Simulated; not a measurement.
# W4B2, PBE: a self-consistent calculation at fixed positions

Program: an electronic-structure code (development build), plane waves with its own PAW datasets. The cell is a known structure type with other elements put in, at an estimated volume. It was generated, and needn't be a real material.

## Input

Lengths are in Å, energies in eV and positions fractional. Keys for the starting density, mixing and convergence are left out.

```yaml
crystal:
  lattice:
    - [-2.765153, 2.765153, 2.362369]
    - [2.765153, -2.765153, 2.362369]
    - [2.765153, 2.765153, -2.362369]
  atoms:
    - { symbol: W, position: [0.6697, 0.1697, 0.8394], spin: 1, spin_axis: [0.34953, 0.55869, 0.75212] }
    - { symbol: W, position: [0.1697, 0.3303, 0.5], spin: 1, spin_axis: [0.45621, -0.20992, -0.86476] }
    - { symbol: W, position: [0.3303, 0.8303, 0.1606], spin: 1, spin_axis: [0.40084, -0.3468, 0.84797] }
    - { symbol: W, position: [0.8303, 0.6697, 0.5], spin: 1, spin_axis: [-0.383, 0.46475, 0.79832] }
    - { symbol: B, position: [0.25, 0.25, 0.0] }
    - { symbol: B, position: [0.75, 0.75, 0.0] }
kpoints:
  mp_grid: { grid: [5, 5, 5], shift: [0.5, 0.5, 0.5] }
magnetization:
  noncollinear: true
  spin_orbit: false
scf:
  occupations: { method: fermi_dirac }
hamiltonian:
  pseudopotentials: { kind: paw }
  xc: pbe
basis:
  ecutwfc: 420
```

## Result

- Free energy: -41852.7041 eV per cell, -6975.4507 eV per atom (its zero depends on the PAW datasets)
- Energy extrapolated to zero smearing: -41852.6527 eV per cell
- Valence electrons: 62
- k-points at the start of the run: 75
- Spin: spinor wavefunctions, with every site's spin moment under 0.01 μB

Electrons near each atom are the smooth valence density's integral over a sphere (radii in Å: W 1.40, B 1.15). The spheres may overlap, only waves up to 11 Å⁻¹ are summed, and the values aren't ionic charges.

| Atom | Electrons |
|---|---|
| W 1 | 12.85 |
| W 2 | 12.85 |
| W 3 | 12.85 |
| W 4 | 12.85 |
| B 5 | 3.16 |
| B 6 | 3.16 |

Long-wave Fourier components of the smooth valence density, as its integral over the cell times exp(-iG·r), in electrons:

| h k l | d, Å | Re | Im |
|---|---|---|---|
| 0 0 1 | 3.910 | -5.06 | 0.00 |
| 1 -1 0 | 3.910 | -5.06 | 0.00 |
| 1 -1 1 | 2.765 | -11.8 | 0.00 |
| 1 -1 -1 | 2.765 | -11.8 | 0.00 |
| 1 1 -1 | 2.362 | 19.3 | 0.00 |
| 2 -1 0 | 2.191 | 13.6 | 0.00 |
| 2 -1 -1 | 2.191 | -13.6 | 0.00 |
| 0 1 1 | 2.191 | 13.6 | 0.00 |
| 0 1 -2 | 2.191 | -13.6 | 0.00 |
| 1 0 1 | 2.191 | -13.6 | 0.00 |
| 1 0 -2 | 2.191 | 13.6 | 0.00 |
| 1 -2 0 | 2.191 | -13.6 | 0.00 |
| 1 -2 1 | 2.191 | 13.6 | 0.00 |
| 0 2 -1 | 2.022 | -4.85 | 0.00 |

This state isn't known to be the ground state.
